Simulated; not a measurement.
# Te6Cr2Ge2, r2SCAN: a self-consistent calculation at fixed positions

Program: an electronic-structure code (development build), plane waves with its own PAW datasets. The cell matches entry 1543733 of the Crystallography Open Database, at 0.973 times its volume per atom.

## Input

Lengths are in Å, energies in eV and positions fractional. Keys for the starting density, mixing and convergence are left out.

```yaml
crystal:
  lattice:
    - [6.747316, 0.0, 0.0]
    - [-3.373658, 5.84335, 0.0]
    - [-3.373658, 1.947783, 6.752895]
  atoms:
    - { symbol: Te, position: [0.9112, 0.7188, 0.7446] }
    - { symbol: Te, position: [0.2812, 0.4478, 0.7446] }
    - { symbol: Te, position: [0.5522, 0.0888, 0.7446] }
    - { symbol: Te, position: [0.0888, 0.2812, 0.2554] }
    - { symbol: Te, position: [0.7188, 0.5522, 0.2554] }
    - { symbol: Te, position: [0.4478, 0.9112, 0.2554] }
    - { symbol: Cr, position: [0.3302, 0.6698, 0.9906] }
    - { symbol: Cr, position: [0.6698, 0.3302, 0.0094] }
    - { symbol: Ge, position: [0.059, 0.941, 0.177] }
    - { symbol: Ge, position: [0.941, 0.059, 0.823] }
kpoints:
  mp_grid: { grid: [3, 3, 3], shift: [0.0, 0.0, 0.5] }
magnetization:
  spin_polarized: false
scf:
  occupations: { method: fermi_dirac }
  lower_state_search: "off"
hamiltonian:
  pseudopotentials: { kind: paw }
  xc: r2scan
basis:
  ecutwfc: 500
```

## Result

- Free energy: -57338.5734 eV per cell, -5733.8573 eV per atom (its zero depends on the PAW datasets)
- Energy extrapolated to zero smearing: -57338.3712 eV per cell
- Valence electrons: 152
- k-points at the start of the run: 6
- Spin: not polarised

Electrons near each atom are the smooth valence density's integral over a sphere (radii in Å: Te 1.40, Cr 1.40, Ge 1.40). The spheres may overlap, only waves up to 11 Å⁻¹ are summed, and the values aren't ionic charges.

| Atom | Electrons |
|---|---|
| Te 1 | 14.18 |
| Te 2 | 14.18 |
| Te 3 | 14.18 |
| Te 4 | 14.18 |
| Te 5 | 14.18 |
| Te 6 | 14.18 |
| Cr 7 | 13.12 |
| Cr 8 | 13.12 |
| Ge 9 | 13.23 |
| Ge 10 | 13.23 |

Long-wave Fourier components of the smooth valence density, as its integral over the cell times exp(-iG·r), in electrons:

| h k l | d, Å | Re | Im |
|---|---|---|---|
| 0 0 1 | 6.753 | 33.9 | 0.00 |
| 1 0 0 | 5.614 | 3.20 | 0.00 |
| 0 1 0 | 5.614 | 3.20 | 0.00 |
| 1 -1 -1 | 5.614 | 3.20 | 0.00 |
| 1 0 -1 | 5.061 | 1.87 | 0.00 |
| 1 -1 0 | 5.061 | 1.87 | 0.00 |
| 0 1 1 | 5.061 | 1.87 | 0.00 |
| 0 1 -1 | 3.827 | -4.09 | 0.00 |
| 1 0 1 | 3.827 | -4.09 | 0.00 |
| 1 -1 -2 | 3.827 | -4.09 | 0.00 |
| 0 0 2 | 3.376 | -54.0 | 0.00 |
| 2 -1 -1 | 3.374 | 10.7 | 0.00 |
| 1 1 0 | 3.374 | 10.7 | 0.00 |
| 1 -2 -1 | 3.374 | 10.7 | 0.00 |

This state isn't known to be the ground state.
